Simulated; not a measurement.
# LuBi2BrO4, a composed functional: a self-consistent calculation at fixed positions

Program: an electronic-structure code (development build), plane waves with its own PAW datasets. The cell is a crystal's, with a point defect. It was generated, and needn't be a real material.

## Input

Lengths are in Å, energies in eV and positions fractional. Keys for the starting density, mixing and convergence are left out.

```yaml
crystal:
  lattice:
    - [3.882902, 0.02425, 0.005025]
    - [0.02425, 3.866053, 0.003692]
    - [0.011933, 0.008767, 9.254151]
  atoms:
    - { symbol: Lu, position: [0.996172, 0.994215, 0.000496] }
    - { symbol: Bi, position: [0.496321, 0.505246, 0.729717] }
    - { symbol: Bi, position: [0.506643, 0.494971, 0.266874] }
    - { symbol: Br, position: [0.511024, 0.003002, 0.853577] }
    - { symbol: O, position: [0.00235, 0.514134, 0.858719] }
    - { symbol: O, position: [0.517155, 0.995264, 0.15234] }
    - { symbol: O, position: [0.0093, 0.510093, 0.137815] }
    - { symbol: O, position: [0.997309, 0.001911, 0.504505] }
kpoints:
  mp_grid: { grid: [5, 5, 2], shift: [0.0, 0.5, 0.0] }
magnetization:
  spin_polarized: false
scf:
  occupations: { method: fermi_dirac }
  lower_state_search: "off"
hamiltonian:
  pseudopotentials: { kind: paw }
  xc: { exchange: { slater: 0.23, rpw86: 0.77 }, correlation: pbe }
total_charge: 1
basis:
  ecutwfc: 420
```

## Result

- Free energy: -44501.4322 eV per cell, -5562.6790 eV per atom (its zero depends on the PAW datasets)
- Energy extrapolated to zero smearing: -44501.3319 eV per cell
- Valence electrons: 85
- k-points at the start of the run: 26
- Spin: not polarised

Electrons near each atom are the smooth valence density's integral over a sphere (radii in Å: Lu 1.40, Bi 1.40, Br 1.40, O 0.95). The spheres may overlap, only waves up to 11 Å⁻¹ are summed, and the values aren't ionic charges.

| Atom | Electrons |
|---|---|
| Lu 1 | 23.27 |
| Bi 2 | 13.09 |
| Bi 3 | 12.60 |
| Br 4 | 7.09 |
| O 5 | 5.69 |
| O 6 | 5.67 |
| O 7 | 5.65 |
| O 8 | 5.19 |

Long-wave Fourier components of the smooth valence density, as its integral over the cell times exp(-iG·r), in electrons:

| h k l | d, Å | Re | Im |
|---|---|---|---|
| 0 0 1 | 9.254 | 29.2 | 0.29 |
| 0 0 2 | 4.627 | -0.02 | -1.48 |
| 1 0 0 | 3.883 | 6.27 | 1.20 |
| 0 1 0 | 3.866 | 4.09 | 1.51 |
| 1 0 1 | 3.584 | 18.1 | 1.84 |
| 1 0 -1 | 3.577 | 16.8 | -0.68 |
| 0 1 1 | 3.570 | 14.4 | 0.17 |
| 0 1 -1 | 3.565 | 15.4 | 2.34 |
| 0 0 3 | 3.085 | 3.29 | 0.05 |
| 1 0 2 | 2.978 | 37.2 | 1.59 |
| 1 0 -2 | 2.970 | 37.2 | -1.24 |
| 0 1 2 | 2.969 | 36.1 | -1.08 |
| 0 1 -2 | 2.964 | 35.6 | 1.88 |
| 1 1 0 | 2.757 | 19.5 | 2.39 |

This state isn't known to be the ground state.
